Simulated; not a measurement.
# I2Se2Cl2Al, a composed functional: a self-consistent calculation at fixed positions

Program: an electronic-structure code (development build), plane waves with its own PAW datasets. The cell is a crystal's, with a point defect. It was generated, and needn't be a real material.

## Input

Lengths are in Å, energies in eV and positions fractional. Keys for the starting density, mixing and convergence are left out.

```yaml
crystal:
  lattice:
    - [4.270244, -0.019101, -0.001624]
    - [-0.017035, 3.833908, -0.067071]
    - [-0.00347, -0.160646, 9.199787]
  atoms:
    - { symbol: I, position: [0.981585, 0.510806, 0.121859] }
    - { symbol: I, position: [0.432666, 0.991377, 0.885715] }
    - { symbol: Se, position: [0.98928, 0.00017, 0.959729] }
    - { symbol: Se, position: [0.483907, 0.452495, 0.023307] }
    - { symbol: Cl, position: [0.995835, 0.042143, 0.338792] }
    - { symbol: Cl, position: [0.50537, 0.508454, 0.667113] }
    - { symbol: Al, position: [0.637026, 0.545656, 0.384839] }
kpoints:
  mp_grid: { grid: [4, 5, 2], shift: [0.0, 0.5, 0.5] }
magnetization:
  spin_polarized: false
scf:
  occupations: { method: fermi_dirac }
  lower_state_search: "off"
hamiltonian:
  pseudopotentials: { kind: paw }
  xc:
    exchange: { pbe: { weight: 1.0, kappa: 0.902, mu: 0.1365 } }
    correlation: { pbe: { weight: 1.0, beta: 0.0687 } }
basis:
  ecutwfc: 420
```

## Result

- Free energy: -28349.9909 eV per cell, -4049.9987 eV per atom (its zero depends on the PAW datasets)
- Energy extrapolated to zero smearing: -28349.9505 eV per cell
- Valence electrons: 83
- k-points at the start of the run: 20
- Spin: not polarised

Electrons near each atom are the smooth valence density's integral over a sphere (radii in Å: I 1.40, Se 1.40, Cl 1.28, Al 1.40). The spheres may overlap, only waves up to 11 Å⁻¹ are summed, and the values aren't ionic charges.

| Atom | Electrons |
|---|---|
| I 1 | 15.74 |
| I 2 | 16.18 |
| Se 3 | 16.40 |
| Se 4 | 16.31 |
| Cl 5 | 6.30 |
| Cl 6 | 6.21 |
| Al 7 | 1.83 |

Long-wave Fourier components of the smooth valence density, as its integral over the cell times exp(-iG·r), in electrons:

| h k l | d, Å | Re | Im |
|---|---|---|---|
| 0 0 1 | 9.196 | 44.6 | -0.46 |
| 0 0 2 | 4.598 | 21.8 | 3.92 |
| 1 0 0 | 4.270 | 0.26 | -3.03 |
| 1 0 -1 | 3.874 | -3.73 | 14.1 |
| 1 0 1 | 3.871 | 4.82 | -21.7 |
| 0 1 0 | 3.832 | -0.69 | -2.90 |
| 0 1 -1 | 3.582 | 2.51 | -15.6 |
| 0 1 1 | 3.494 | -0.22 | 11.1 |
| 1 0 -2 | 3.130 | -5.85 | 3.73 |
| 1 0 2 | 3.127 | 2.88 | -5.99 |
| 0 0 3 | 3.065 | 13.3 | 3.20 |
| 0 1 -2 | 2.996 | 0.81 | -36.5 |
| 0 1 2 | 2.894 | 0.91 | 30.1 |
| 1 -1 0 | 2.865 | 9.16 | -5.78 |

This state isn't known to be the ground state.
